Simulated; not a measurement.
# LuMn6Ge6, r2SCAN: a self-consistent calculation at fixed positions

Program: an electronic-structure code (development build), plane waves with its own PAW datasets. The cell is strained, with displaced atoms. It was generated, and needn't be a real material.

## Input

Lengths are in Å, energies in eV and positions fractional. Keys for the starting density, mixing and convergence are left out.

```yaml
crystal:
  lattice:
    - [5.372053, 0.091995, 0.02737]
    - [-2.606357, 4.44999, 0.058716]
    - [0.042722, 0.130492, 8.266259]
  atoms:
    - { symbol: Lu, position: [0.935762, 0.011179, 0.980969] }
    - { symbol: Mn, position: [0.45939, 0.973912, 0.228383] }
    - { symbol: Mn, position: [0.469644, 0.502983, 0.228809] }
    - { symbol: Mn, position: [0.944602, 0.43288, 0.257269] }
    - { symbol: Mn, position: [0.024216, 0.5326, 0.753651] }
    - { symbol: Mn, position: [0.487465, 0.49357, 0.716745] }
    - { symbol: Mn, position: [0.573719, 0.989164, 0.748022] }
    - { symbol: Ge, position: [0.323708, 0.635431, 0.511064] }
    - { symbol: Ge, position: [0.668923, 0.407275, 0.500886] }
    - { symbol: Ge, position: [0.336703, 0.757778, 0.006976] }
    - { symbol: Ge, position: [0.622639, 0.30543, 0.01159] }
    - { symbol: Ge, position: [0.921084, 0.004464, 0.371328] }
    - { symbol: Ge, position: [0.031219, 0.024774, 0.630703] }
kpoints:
  mp_grid: { grid: [4, 4, 2], shift: [0.0, 0.5, 0.0] }
magnetization:
  spin_polarized: false
scf:
  occupations: { method: fermi_dirac, width: 0.0117 }
  lower_state_search: "off"
hamiltonian:
  pseudopotentials: { kind: paw }
  xc: r2scan
basis:
  ecutwfc: 500
```

## Result

- Free energy: -63978.5014 eV per cell, -4921.4232 eV per atom (its zero depends on the PAW datasets)
- Energy extrapolated to zero smearing: -63978.4973 eV per cell
- Valence electrons: 199
- k-points at the start of the run: 16
- Spin: not polarised

Electrons near each atom are the smooth valence density's integral over a sphere (radii in Å: Lu 1.40, Mn 1.40, Ge 1.40). The spheres may overlap, only waves up to 11 Å⁻¹ are summed, and the values aren't ionic charges.

| Atom | Electrons |
|---|---|
| Lu 1 | 22.91 |
| Mn 2 | 15.03 |
| Mn 3 | 14.67 |
| Mn 4 | 14.69 |
| Mn 5 | 14.58 |
| Mn 6 | 15.03 |
| Mn 7 | 14.78 |
| Ge 8 | 13.30 |
| Ge 9 | 13.25 |
| Ge 10 | 13.53 |
| Ge 11 | 13.37 |
| Ge 12 | 13.20 |
| Ge 13 | 13.20 |

Long-wave Fourier components of the smooth valence density, as its integral over the cell times exp(-iG·r), in electrons:

| h k l | d, Å | Re | Im |
|---|---|---|---|
| 0 0 1 | 8.263 | 5.62 | 2.34 |
| 1 0 0 | 4.681 | -8.80 | 10.9 |
| 1 -1 0 | 4.540 | -3.87 | 17.6 |
| 0 1 0 | 4.492 | -1.08 | -0.50 |
| 0 0 2 | 4.131 | -8.56 | -9.74 |
| 1 0 1 | 4.117 | 1.16 | 8.18 |
| 1 0 -1 | 4.030 | -1.77 | -1.66 |
| 0 1 1 | 4.000 | 15.2 | 0.78 |
| 1 -1 -1 | 3.993 | -6.74 | -3.96 |
| 1 -1 1 | 3.966 | -9.84 | 6.75 |
| 0 1 -1 | 3.895 | 25.4 | -2.43 |
| 1 0 2 | 3.136 | 1.07 | 20.1 |
| 0 1 2 | 3.090 | 17.8 | 9.88 |
| 1 -1 -2 | 3.068 | 24.0 | -3.42 |

This state isn't known to be the ground state.
